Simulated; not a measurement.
# Ce2As2Ag2, r2SCAN: a self-consistent calculation at fixed positions

Program: an electronic-structure code (development build), plane waves with its own PAW datasets. The cell is a known structure type with other elements put in, at an estimated volume. It was generated, and needn't be a real material.

## Input

Lengths are in Å, energies in eV and positions fractional. Keys for the starting density, mixing and convergence are left out.

```yaml
crystal:
  lattice:
    - [2.209475, 3.826921, 0.0]
    - [-2.209475, 3.826921, 0.0]
    - [0.0, 0.0, 7.932777]
  atoms:
    - { symbol: Ce, position: [0.0, 0.0, 0.0] }
    - { symbol: Ce, position: [0.0, 0.0, 0.5] }
    - { symbol: As, position: [0.3333, 0.3334, 0.25] }
    - { symbol: As, position: [0.6666, 0.6667, 0.75] }
    - { symbol: Ag, position: [0.3333, 0.3334, 0.75] }
    - { symbol: Ag, position: [0.6666, 0.6667, 0.25] }
kpoints:
  mp_grid: { grid: [5, 5, 3], shift: [0.0, 0.0, 0.5] }
magnetization:
  spin_polarized: false
scf:
  occupations: { method: cold, width: 0.0234 }
  lower_state_search: standard
hamiltonian:
  pseudopotentials: { kind: paw }
  xc: r2scan
basis:
  ecutwfc: 500
```

## Result

- Free energy: -38120.6798 eV per cell, -6353.4466 eV per atom (its zero depends on the PAW datasets)
- Energy extrapolated to zero smearing: -38120.6798 eV per cell
- Valence electrons: 92
- k-points at the start of the run: 18
- Spin: not polarised

Electrons near each atom are the smooth valence density's integral over a sphere (radii in Å: Ce 1.40, As 1.40, Ag 1.40). The spheres may overlap, only waves up to 11 Å⁻¹ are summed, and the values aren't ionic charges.

| Atom | Electrons |
|---|---|
| Ce 1 | 9.27 |
| Ce 2 | 9.27 |
| As 3 | 14.27 |
| As 4 | 14.27 |
| Ag 5 | 18.32 |
| Ag 6 | 18.32 |

Long-wave Fourier components of the smooth valence density, as its integral over the cell times exp(-iG·r), in electrons:

| h k l | d, Å | Re | Im |
|---|---|---|---|
| 0 0 2 | 3.966 | -39.9 | 0.00 |
| 0 1 0 | 3.827 | -13.5 | 0.01 |
| 1 0 0 | 3.827 | -13.5 | -0.01 |
| 1 1 0 | 3.827 | -13.5 | 0.00 |
| 0 1 1 | 3.447 | 4.90 | 0.00 |
| 0 1 -1 | 3.447 | -4.90 | 0.00 |
| 1 0 1 | 3.447 | 4.90 | 0.00 |
| 1 0 -1 | 3.447 | -4.90 | 0.00 |
| 1 1 1 | 3.447 | -4.91 | 0.00 |
| 1 1 -1 | 3.447 | 4.91 | 0.00 |
| 0 1 2 | 2.754 | 28.9 | -0.01 |
| 0 1 -2 | 2.754 | 28.9 | -0.01 |
| 1 0 2 | 2.754 | 28.9 | 0.01 |
| 1 0 -2 | 2.754 | 28.9 | 0.01 |

This state isn't known to be the ground state.
